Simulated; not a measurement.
# Fe2C2O6, PBEsol: a self-consistent calculation at fixed positions

Program: an electronic-structure code (development build), plane waves with its own PAW datasets. The cell matches entry 9015075 of the Crystallography Open Database, at 1.002 times its volume per atom.

## Input

Lengths are in Å, energies in eV and positions fractional. Keys for the starting density, mixing and convergence are left out.

```yaml
crystal:
  lattice:
    - [2.27521847, 1.31359348, 4.63248087]
    - [-2.27521847, 1.31359348, 4.63248087]
    - [0.0, -2.62719697, 4.63248087]
  atoms:
    - { symbol: Fe, position: [0.0, 0.0, 0.0] }
    - { symbol: Fe, position: [0.5, 0.5, 0.5] }
    - { symbol: C, position: [0.25, 0.25, 0.25] }
    - { symbol: C, position: [0.75, 0.75, 0.75] }
    - { symbol: O, position: [0.5287, 0.9713, 0.25] }
    - { symbol: O, position: [0.25, 0.5287, 0.9713] }
    - { symbol: O, position: [0.9713, 0.25, 0.5287] }
    - { symbol: O, position: [0.4713, 0.0287, 0.75] }
    - { symbol: O, position: [0.75, 0.4713, 0.0287] }
    - { symbol: O, position: [0.0287, 0.75, 0.4713] }
kpoints:
  mp_grid: { grid: [5, 5, 5], shift: [0.0, 0.0, 0.0] }
magnetization:
  spin_polarized: false
scf:
  occupations: { method: fermi_dirac, width: 0.1059 }
  lower_state_search: "off"
hamiltonian:
  pseudopotentials: { kind: paw }
  xc: pbesol
basis:
  ecutwfc: 420
```

## Result

- Free energy: -12751.7207 eV per cell, -1275.1721 eV per atom (its zero depends on the PAW datasets)
- Energy extrapolated to zero smearing: -12751.6936 eV per cell
- Valence electrons: 76
- k-points at the start of the run: 19
- Spin: not polarised

Electrons near each atom are the smooth valence density's integral over a sphere (radii in Å: Fe 1.40, C 1.06, O 0.95). The spheres may overlap, only waves up to 11 Å⁻¹ are summed, and the values aren't ionic charges.

| Atom | Electrons |
|---|---|
| Fe 1 | 16.13 |
| Fe 2 | 16.13 |
| C 3 | 6.20 |
| C 4 | 6.20 |
| O 5 | 6.00 |
| O 6 | 6.00 |
| O 7 | 6.00 |
| O 8 | 6.00 |
| O 9 | 6.00 |
| O 10 | 6.00 |

Long-wave Fourier components of the smooth valence density, as its integral over the cell times exp(-iG·r), in electrons:

| h k l | d, Å | Re | Im |
|---|---|---|---|
| 1 1 0 | 3.428 | 13.7 | 0.00 |
| 1 0 1 | 3.428 | 13.7 | 0.00 |
| 0 1 1 | 3.428 | 13.7 | 0.00 |
| 2 1 1 | 2.606 | 29.4 | 0.00 |
| 1 1 2 | 2.606 | 29.4 | 0.00 |
| 1 2 1 | 2.606 | 29.4 | 0.00 |
| 2 2 2 | 2.316 | -5.12 | 0.00 |
| 0 1 -1 | 2.275 | 12.6 | 0.00 |
| 1 0 -1 | 2.275 | 12.6 | 0.00 |
| 1 -1 0 | 2.275 | 12.6 | 0.00 |
| 1 0 2 | 2.042 | 14.3 | 0.00 |
| 1 2 0 | 2.042 | -14.3 | 0.00 |
| 2 1 0 | 2.042 | 14.3 | 0.00 |
| 0 1 2 | 2.042 | -14.3 | 0.00 |

This state isn't known to be the ground state.
